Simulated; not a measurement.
# CdSnNa2S4, PBE: a self-consistent calculation at fixed positions

Program: an electronic-structure code (development build), plane waves with its own PAW datasets. The cell is a slab in vacuum. It was generated, and needn't be a real material.

## Input

Lengths are in Å, energies in eV and positions fractional. Keys for the starting density, mixing and convergence are left out.

```yaml
crystal:
  lattice:
    - [6.400555, 0.0, 0.0]
    - [-3.141253, -5.601077, 0.0]
    - [0.0, 0.0, 19.91593618]
  atoms:
    - { symbol: Cd, position: [0.184568, 0.314514, 0.51224778] }
    - { symbol: Sn, position: [0.833162, 0.634555, 0.44732969] }
    - { symbol: Na, position: [0.49558, 0.924143, 0.59356652] }
    - { symbol: Na, position: [0.487374, 0.936021, 0.38426522] }
    - { symbol: S, position: [0.58392, 0.589153, 0.53618958] }
    - { symbol: S, position: [0.919557, 0.339606, 0.42801854] }
    - { symbol: S, position: [0.977124, 0.326924, 0.61573478] }
    - { symbol: S, position: [0.213266, 0.973973, 0.47296289] }
kpoints:
  mp_grid: { grid: [3, 3, 1], shift: [0.5, 0.5, 0.0] }
magnetization:
  spin_polarized: false
scf:
  occupations: { method: fermi_dirac }
hamiltonian:
  pseudopotentials: { kind: paw }
  xc: pbe
basis:
  ecutwfc: 420
efield:
  axis: 3
  dipole_correction: true
```

## Result

- Free energy: -20861.8032 eV per cell, -2607.7254 eV per atom (its zero depends on the PAW datasets)
- Energy extrapolated to zero smearing: -20861.7097 eV per cell
- Valence electrons: 76
- k-points at the start of the run: 5
- Spin: not polarised

Electrons near each atom are the smooth valence density's integral over a sphere (radii in Å: Cd 1.40, Sn 1.40, Na 1.40, S 1.32). The spheres may overlap, only waves up to 11 Å⁻¹ are summed, and the values aren't ionic charges.

| Atom | Electrons |
|---|---|
| Cd 1 | 18.99 |
| Sn 2 | 12.50 |
| Na 3 | 8.16 |
| Na 4 | 8.21 |
| S 5 | 5.41 |
| S 6 | 5.43 |
| S 7 | 5.08 |
| S 8 | 5.40 |

Long-wave Fourier components of the smooth valence density, as the integral over the cell of the density times exp(-iG·r), in electrons:

| h k l | d, Å | Re | Im |
|---|---|---|---|
| 0 0 1 | 19.916 | -68.1 | -2.14 |
| 0 0 2 | 9.958 | 48.1 | 3.95 |
| 0 0 3 | 6.639 | -24.7 | -4.92 |
| 0 1 0 | 5.601 | -4.53 | -5.91 |
| 1 0 0 | 5.582 | 3.21 | -6.01 |
| 1 -1 0 | 5.532 | -0.90 | 9.34 |
| 0 1 1 | 5.392 | 10.6 | 5.08 |
| 0 1 -1 | 5.392 | 1.37 | 7.21 |
| 1 0 1 | 5.375 | -1.02 | 6.48 |
| 1 0 -1 | 5.375 | -7.67 | 7.00 |
| 1 -1 1 | 5.330 | -9.99 | -5.79 |
| 1 -1 -1 | 5.330 | 4.29 | -9.22 |
| 0 0 4 | 4.979 | 6.59 | 4.60 |
| 0 1 2 | 4.882 | -16.9 | -6.38 |

This state isn't known to be the ground state.
